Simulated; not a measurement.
# Se4CrZr2, r2SCAN +U with spin-orbit coupling: a self-consistent calculation at fixed positions

Program: an electronic-structure code (development build), plane waves with its own PAW datasets. The cell is a known structure type with other elements put in, then strained and with its atoms displaced. It was generated, and needn't be a real material.

## Input

Lengths are in Å, energies in eV and positions fractional. Keys for the starting density, mixing and convergence are left out.

```yaml
crystal:
  lattice:
    - [0.069966, 3.412423, 0.081286]
    - [4.119949, -1.498023, 5.442839]
    - [3.115005, -0.067192, -5.437174]
  atoms:
    - { symbol: Se, position: [0.624814, 0.25544, 0.974987] }
    - { symbol: Se, position: [0.33064, 0.721675, 0.003943] }
    - { symbol: Cr, position: [0.971233, 0.001465, 0.009739], spin: 3, spin_axis: [0.49708, -0.01072, -0.86764] }
    - { symbol: Se, position: [0.874935, 0.794869, 0.569445] }
    - { symbol: Se, position: [0.108005, 0.203037, 0.454951] }
    - { symbol: Zr, position: [0.227064, 0.514119, 0.303702] }
    - { symbol: Zr, position: [0.752776, 0.479638, 0.67484] }
kpoints:
  mp_grid: { grid: [5, 3, 3], shift: [0.5, 0.5, 0.5] }
magnetization:
  noncollinear: true
  spin_orbit: true
scf:
  occupations: { method: fermi_dirac }
hamiltonian:
  pseudopotentials: { kind: paw_fr }
  xc: r2scan
  hubbard:
    projectors: all-electron-ortho-atomic
    sites: [{ species: Cr, l: d, u_eff: 1.63 }]
total_charge: -2
basis:
  ecutwfc: 500
```

## Result

- Free energy: -33640.5814 eV per cell, -4805.7973 eV per atom (its zero depends on the PAW datasets)
- Energy extrapolated to zero smearing: -33640.5445 eV per cell
- Valence electrons: 104
- k-points at the start of the run: 45
- Spin: spinor wavefunctions
- Total spin moment of the cell: about (2.0, 0.0, -3.5) μB

Electrons near each atom are the smooth valence density's integral over a sphere (radii in Å: Se 1.40, Cr 1.40, Zr 1.40). The spheres may overlap, only waves up to 11 Å⁻¹ are summed, and the values aren't ionic charges. The spin moments are the program's own, under a smooth weight round each atom that overlaps its neighbours', so an atom can show some of a neighbour's spin and they needn't add up to the total.

| Atom | Electrons | Spin moment (x, y, z), μB |
|---|---|---|
| Se 1 | 15.51 | 0.02, 0.00, -0.03 |
| Se 2 | 15.51 | 0.01, 0.00, -0.02 |
| Cr 3 | 13.55 | 1.71, -0.04, -2.98 |
| Se 4 | 15.55 | 0.00, 0.00, 0.00 |
| Se 5 | 15.57 | 0.00, 0.00, -0.01 |
| Zr 6 | 10.50 | 0.00, 0.00, 0.01 |
| Zr 7 | 10.65 | 0.00, 0.00, 0.00 |

Eigenvalues of the Hubbard occupation matrices (spin and orbital together):

- Cr 3 3d: 0.04 0.05 0.11 0.14 0.20 0.68 0.91 0.96 0.98 0.99

Long-wave Fourier components of the smooth valence density, as its integral over the cell times exp(-iG·r), in electrons:

| h k l | d, Å | Re | Im |
|---|---|---|---|
| 0 1 0 | 6.323 | -2.15 | -0.68 |
| 0 0 1 | 5.766 | 6.29 | 2.65 |
| 0 1 -1 | 5.452 | 14.3 | 0.49 |
| 0 1 1 | 3.615 | 2.59 | 0.84 |
| 0 2 -1 | 3.386 | 7.89 | 0.79 |
| 1 0 0 | 3.339 | 14.4 | 0.87 |
| 1 -1 0 | 3.243 | 10.1 | 1.53 |
| 0 2 0 | 3.162 | -18.7 | -3.12 |
| 0 1 -2 | 3.125 | 3.38 | -1.14 |
| 1 0 -1 | 3.024 | -1.73 | 0.05 |
| 1 -1 1 | 2.961 | -6.87 | 0.96 |
| 0 0 2 | 2.883 | 38.2 | -1.88 |
| 1 0 1 | 2.772 | -34.3 | -2.69 |
| 1 1 -1 | 2.747 | 31.9 | 6.66 |

This state isn't known to be the ground state.
